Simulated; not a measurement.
# Ga4ErAl2, PBE: a self-consistent calculation at fixed positions

Program: an electronic-structure code (development build), plane waves with its own PAW datasets. The cell is a known structure type with other elements put in, then strained and with its atoms displaced. It was generated, and needn't be a real material.

## Input

Lengths are in Å, energies in eV and positions fractional. Keys for the starting density, mixing and convergence are left out.

```yaml
crystal:
  lattice:
    - [-0.044418, 0.0069, 5.281688]
    - [3.32318, -3.351874, 2.608581]
    - [3.384533, 3.368808, -2.664431]
  atoms:
    - { symbol: Ga, position: [0.364842, 0.998615, 0.628246] }
    - { symbol: Ga, position: [0.381514, 0.398267, 0.0576] }
    - { symbol: Ga, position: [0.779673, 0.99422, 0.407952] }
    - { symbol: Ga, position: [0.719048, 0.633435, 0.061057] }
    - { symbol: Er, position: [0.031639, 0.004786, 0.050193] }
    - { symbol: Al, position: [0.750197, 0.551824, 0.514768] }
    - { symbol: Al, position: [0.241411, 0.518496, 0.494345] }
kpoints:
  mp_grid: { grid: [4, 4, 4], shift: [0.5, 0.0, 0.0] }
magnetization:
  spin_polarized: true
scf:
  occupations: { method: fermi_dirac }
hamiltonian:
  pseudopotentials: { kind: paw }
  xc: pbe
basis:
  ecutwfc: 420
```

## Result

- Free energy: -28294.4382 eV per cell, -4042.0626 eV per atom (its zero depends on the PAW datasets)
- Energy extrapolated to zero smearing: -28294.3369 eV per cell
- Valence electrons: 80
- k-points at the start of the run: 32
- Spin: collinear
- Total spin moment of the cell: about 2.5 μB

Electrons near each atom are the smooth valence density's integral over a sphere (radii in Å: Ga 1.40, Er 1.40, Al 1.40). The spheres may overlap, only waves up to 11 Å⁻¹ are summed, and the values aren't ionic charges. The spin moments are the program's own, from other spheres that don't overlap.

| Atom | Electrons | Spin moment, μB |
|---|---|---|
| Ga 1 | 12.23 | 0.00 |
| Ga 2 | 12.26 | 0.00 |
| Ga 3 | 12.39 | 0.00 |
| Ga 4 | 12.37 | 0.00 |
| Er 5 | 20.04 | 2.49 |
| Al 6 | 2.30 | 0.00 |
| Al 7 | 2.29 | 0.00 |

Long-wave Fourier components of the smooth valence density, as its integral over the cell times exp(-iG·r), in electrons:

| h k l | d, Å | Re | Im |
|---|---|---|---|
| 0 0 1 | 4.762 | 17.7 | -11.7 |
| 0 1 0 | 4.738 | 20.9 | 2.30 |
| 1 0 -1 | 4.183 | -1.49 | 4.37 |
| 1 0 0 | 4.159 | 2.18 | 2.26 |
| 1 1 -1 | 4.149 | 4.80 | 4.32 |
| 1 1 0 | 4.116 | 6.73 | 0.56 |
| 0 1 -1 | 3.364 | -12.4 | -1.89 |
| 0 1 1 | 3.353 | -11.2 | 2.13 |
| 2 1 -1 | 2.641 | 39.9 | -18.8 |
| 1 0 -2 | 2.629 | 18.8 | -1.46 |
| 1 -1 -1 | 2.624 | 22.0 | 6.94 |
| 1 1 -2 | 2.623 | 23.5 | 0.99 |
| 1 -1 0 | 2.620 | 24.8 | -3.67 |
| 1 0 1 | 2.611 | 16.7 | -8.73 |

This state isn't known to be the ground state. An open f shell has many self-consistent states, and a run often ends in a higher one.
